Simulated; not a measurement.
# BeRh, a composed functional: a self-consistent calculation at fixed positions

Program: an electronic-structure code (development build), plane waves with its own PAW datasets. The cell is a known structure type with other elements put in, then strained and with its atoms displaced. It was generated, and needn't be a real material.

## Input

Lengths are in Å, energies in eV and positions fractional. Keys for the starting density, mixing and convergence are left out.

```yaml
crystal:
  lattice:
    - [2.678517, 0.027066, -0.036341]
    - [0.027066, 2.711571, 0.002092]
    - [-0.036341, 0.002092, 2.72358]
  atoms:
    - { symbol: Be, position: [0.010734, 0.033861, 0.93822] }
    - { symbol: Rh, position: [0.533709, 0.413808, 0.492119] }
kpoints:
  mp_grid: { grid: [4, 4, 4], shift: [0, 0, 0] }
magnetization:
  spin_polarized: false
scf:
  occupations: { method: fermi_dirac }
hamiltonian:
  pseudopotentials: { kind: paw }
  xc:
    exchange: hjs_pbesol
    correlation: pbesol
    exx: { coeff: 0.32, omega: 0.195 }
basis:
  ecutwfc: 420
```

## Result

The hybrid ran on the mesh above. Its free energy and density were then corrected to a 7×7×7 mesh, by adding the change that a PBEsol run showed between the two meshes.

- Free energy: -6456.2100 eV per cell, -3228.1050 eV per atom (its zero depends on the PAW datasets)
- Valence electrons: 19
- k-points at the start of the run: 36
- Spin: not polarised

Electrons near each atom are the smooth valence density's integral over a sphere (radii in Å: Be 1.31, Rh 1.40). The spheres may overlap, only waves up to 11 Å⁻¹ are summed, and the values aren't ionic charges.

| Atom | Electrons |
|---|---|
| Be 1 | 3.03 |
| Rh 2 | 16.89 |

Long-wave Fourier components of the smooth valence density, as its integral over the cell times exp(-iG·r), in electrons:

| h k l | d, Å | Re | Im |
|---|---|---|---|
| 0 0 1 | 2.723 | -9.42 | -0.27 |
| 0 1 0 | 2.711 | -7.94 | -5.24 |
| 1 0 0 | 2.677 | -9.03 | 2.03 |
| 1 0 -1 | 1.935 | 6.11 | -1.65 |
| 1 1 0 | 1.925 | 5.93 | 1.99 |
| 0 1 1 | 1.923 | 5.21 | 3.46 |
| 0 1 -1 | 1.919 | 5.46 | 2.89 |
| 1 -1 0 | 1.886 | 4.39 | -4.08 |
| 1 0 1 | 1.884 | 5.92 | -0.95 |
| 1 1 -1 | 1.585 | -4.21 | -1.15 |
| 1 -1 -1 | 1.565 | -2.98 | 3.04 |
| 1 1 1 | 1.558 | -3.93 | -1.54 |
| 1 -1 1 | 1.536 | -3.16 | 2.55 |
| 0 0 2 | 1.361 | 2.75 | 0.24 |

This state isn't known to be the ground state.
